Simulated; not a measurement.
# Ba8F15, PBE: a self-consistent calculation at fixed positions

Program: an electronic-structure code (development build), plane waves with its own PAW datasets. The cell is a crystal's, with a point defect. It was generated, and needn't be a real material.

## Input

Lengths are in Å, energies in eV and positions fractional. Keys for the starting density, mixing and convergence are left out.

```yaml
crystal:
  lattice:
    - [0.0, 6.21110851, 6.21110851]
    - [6.21110851, 0.0, 6.21110851]
    - [6.21110851, 6.21110851, 0.0]
  atoms:
    - { symbol: Ba, position: [0.998478077, 0.998478077, 0.998478077], spin: 0.25 }
    - { symbol: Ba, position: [0.998478077, 0.998478077, 0.50456577], spin: 0.25 }
    - { symbol: Ba, position: [0.998478077, 0.50456577, 0.998478077], spin: 0.25 }
    - { symbol: Ba, position: [0.0, 0.5, 0.5] }
    - { symbol: Ba, position: [0.50456577, 0.998478077, 0.998478077], spin: 0.25 }
    - { symbol: Ba, position: [0.5, 0.0, 0.5] }
    - { symbol: Ba, position: [0.5, 0.5, 0.0] }
    - { symbol: Ba, position: [0.5, 0.5, 0.5] }
    - { symbol: F, position: [0.125, 0.125, 0.125] }
    - { symbol: F, position: [0.125, 0.125, 0.625] }
    - { symbol: F, position: [0.125, 0.625, 0.125] }
    - { symbol: F, position: [0.125, 0.625, 0.625] }
    - { symbol: F, position: [0.625, 0.125, 0.125] }
    - { symbol: F, position: [0.625, 0.125, 0.625] }
    - { symbol: F, position: [0.625, 0.625, 0.125] }
    - { symbol: F, position: [0.625, 0.625, 0.625] }
    - { symbol: F, position: [0.375, 0.375, 0.375] }
    - { symbol: F, position: [0.375, 0.375, 0.875] }
    - { symbol: F, position: [0.375, 0.875, 0.375] }
    - { symbol: F, position: [0.375, 0.875, 0.875] }
    - { symbol: F, position: [0.875, 0.375, 0.375] }
    - { symbol: F, position: [0.875, 0.375, 0.875] }
    - { symbol: F, position: [0.875, 0.875, 0.375] }
kpoints:
  mp_grid: { grid: [3, 3, 3], shift: [0.0, 0.0, 0.0] }
magnetization:
  spin_polarized: true
scf:
  occupations: { method: gaussian, width: 0.0732 }
hamiltonian:
  pseudopotentials: { kind: paw }
  xc: pbe
basis:
  ecutwfc: 420
```

## Result

- Free energy: -59767.1964 eV per cell, -2598.5738 eV per atom (its zero depends on the PAW datasets)
- Energy extrapolated to zero smearing: -59767.1964 eV per cell
- Valence electrons: 185
- k-points at the start of the run: 4
- Spin: collinear
- Total spin moment of the cell: about 1.0 μB

Electrons near each atom are the smooth valence density's integral over a sphere (radii in Å: Ba 1.40, F 0.96). The spheres may overlap, only waves up to 11 Å⁻¹ are summed, and the values aren't ionic charges. The spin moments are the program's own, from other spheres that don't overlap.

| Atom | Electrons | Spin moment, μB |
|---|---|---|
| Ba 1 | 7.36 | 0.03 |
| Ba 2 | 7.36 | 0.03 |
| Ba 3 | 7.36 | 0.03 |
| Ba 4 | 7.36 | 0.00 |
| Ba 5 | 7.36 | 0.03 |
| Ba 6 | 7.36 | 0.00 |
| Ba 7 | 7.36 | 0.00 |
| Ba 8 | 7.36 | 0.00 |
| F 9 | 6.69 | 0.02 |
| F 10 | 6.70 | 0.00 |
| F 11 | 6.70 | 0.00 |
| F 12 | 6.70 | 0.00 |
| F 13 | 6.70 | 0.00 |
| F 14 | 6.70 | 0.00 |
| F 15 | 6.70 | 0.00 |
| F 16 | 6.70 | 0.00 |
| F 17 | 6.70 | 0.00 |
| F 18 | 6.70 | 0.00 |
| F 19 | 6.70 | 0.00 |
| F 20 | 6.70 | 0.00 |
| F 21 | 6.70 | 0.00 |
| F 22 | 6.70 | 0.00 |
| F 23 | 6.70 | 0.00 |

Long-wave Fourier components of the smooth valence density, as its integral over the cell times exp(-iG·r), in electrons:

| h k l | d, Å | Re | Im |
|---|---|---|---|
| 0 0 1 | 7.172 | -4.75 | -4.30 |
| 0 1 0 | 7.172 | -4.75 | -4.30 |
| 1 0 0 | 7.172 | -4.75 | -4.30 |
| 1 1 1 | 7.172 | 4.75 | -4.30 |
| 0 1 1 | 6.211 | 0.00 | -6.09 |
| 1 0 1 | 6.211 | 0.00 | -6.09 |
| 1 1 0 | 6.211 | 0.00 | -6.09 |
| 0 1 -1 | 4.392 | -6.22 | 0.00 |
| 1 0 -1 | 4.392 | -6.22 | 0.00 |
| 1 1 2 | 4.392 | 6.22 | 0.00 |
| 1 2 1 | 4.392 | 6.22 | 0.00 |
| 1 -1 0 | 4.392 | -6.22 | 0.00 |
| 2 1 1 | 4.392 | 6.22 | 0.00 |
| 0 1 2 | 3.745 | 4.20 | -4.15 |

This state isn't known to be the ground state.
